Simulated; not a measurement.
# TeCu2Na2O6, a composed functional: a self-consistent calculation at fixed positions

Program: an electronic-structure code (development build), plane waves with its own PAW datasets. The cell is disordered. It was generated, and needn't be a real material.

## Input

Lengths are in Å, energies in eV and positions fractional. Keys for the starting density, mixing and convergence are left out.

```yaml
crystal:
  lattice:
    - [3.869531, 1.205776, -0.313578]
    - [-0.277924, 5.289413, 0.514367]
    - [0.04585, 0.763181, 7.371714]
  atoms:
    - { symbol: Te, position: [0.255966, 0.537612, 0.841007] }
    - { symbol: Cu, position: [0.847417, 0.256519, 0.747804] }
    - { symbol: Cu, position: [0.0485, 0.589735, 0.18035] }
    - { symbol: Na, position: [0.456258, 0.955792, 0.971561] }
    - { symbol: Na, position: [0.675414, 0.185711, 0.294468] }
    - { symbol: O, position: [0.436962, 0.1654, 0.598174] }
    - { symbol: O, position: [0.346836, 0.834662, 0.296902] }
    - { symbol: O, position: [0.845826, 0.860395, 0.632704] }
    - { symbol: O, position: [0.417002, 0.517371, 0.472688] }
    - { symbol: O, position: [0.216137, 0.995377, 0.480008] }
    - { symbol: O, position: [0.9397, 0.448643, 0.469048] }
kpoints:
  mp_grid: { grid: [5, 4, 3], shift: [0.5, 0.0, 0.5] }
magnetization:
  spin_polarized: false
scf:
  occupations: { method: fermi_dirac }
  lower_state_search: "off"
hamiltonian:
  pseudopotentials: { kind: paw }
  xc: { exchange: r2scan, correlation: pbe }
basis:
  ecutwfc: 500
```

## Result

- Free energy: -26622.5639 eV per cell, -2420.2331 eV per atom (its zero depends on the PAW datasets)
- Energy extrapolated to zero smearing: -26622.5114 eV per cell
- Valence electrons: 108
- k-points at the start of the run: 31
- Spin: not polarised

Electrons near each atom are the smooth valence density's integral over a sphere (radii in Å: Te 1.40, Cu 1.40, Na 1.40, O 0.95). The spheres may overlap, only waves up to 11 Å⁻¹ are summed, and the values aren't ionic charges.

| Atom | Electrons |
|---|---|
| Te 1 | 14.06 |
| Cu 2 | 18.31 |
| Cu 3 | 18.19 |
| Na 4 | 8.35 |
| Na 5 | 8.29 |
| O 6 | 5.40 |
| O 7 | 5.41 |
| O 8 | 5.34 |
| O 9 | 5.28 |
| O 10 | 5.28 |
| O 11 | 5.37 |

Long-wave Fourier components of the smooth valence density, as its integral over the cell times exp(-iG·r), in electrons:

| h k l | d, Å | Re | Im |
|---|---|---|---|
| 0 0 1 | 7.234 | -6.08 | 6.50 |
| 0 1 0 | 5.049 | -13.3 | -6.66 |
| 0 1 1 | 4.632 | 12.5 | 13.2 |
| 1 0 0 | 3.932 | 10.7 | -5.77 |
| 0 1 -1 | 3.778 | -24.0 | 6.04 |
| 0 0 2 | 3.617 | -18.7 | 1.81 |
| 1 0 -1 | 3.596 | 9.25 | -5.45 |
| 1 1 0 | 3.566 | 2.32 | 11.6 |
| 1 0 1 | 3.329 | -6.54 | -7.67 |
| 0 1 2 | 3.293 | 15.8 | 9.24 |
| 1 1 1 | 3.288 | -0.72 | 19.5 |
| 1 1 -1 | 3.116 | -15.8 | -6.01 |
| 1 0 -2 | 2.793 | -25.4 | 0.09 |
| 1 -1 0 | 2.782 | -40.6 | 7.04 |

This state isn't known to be the ground state.
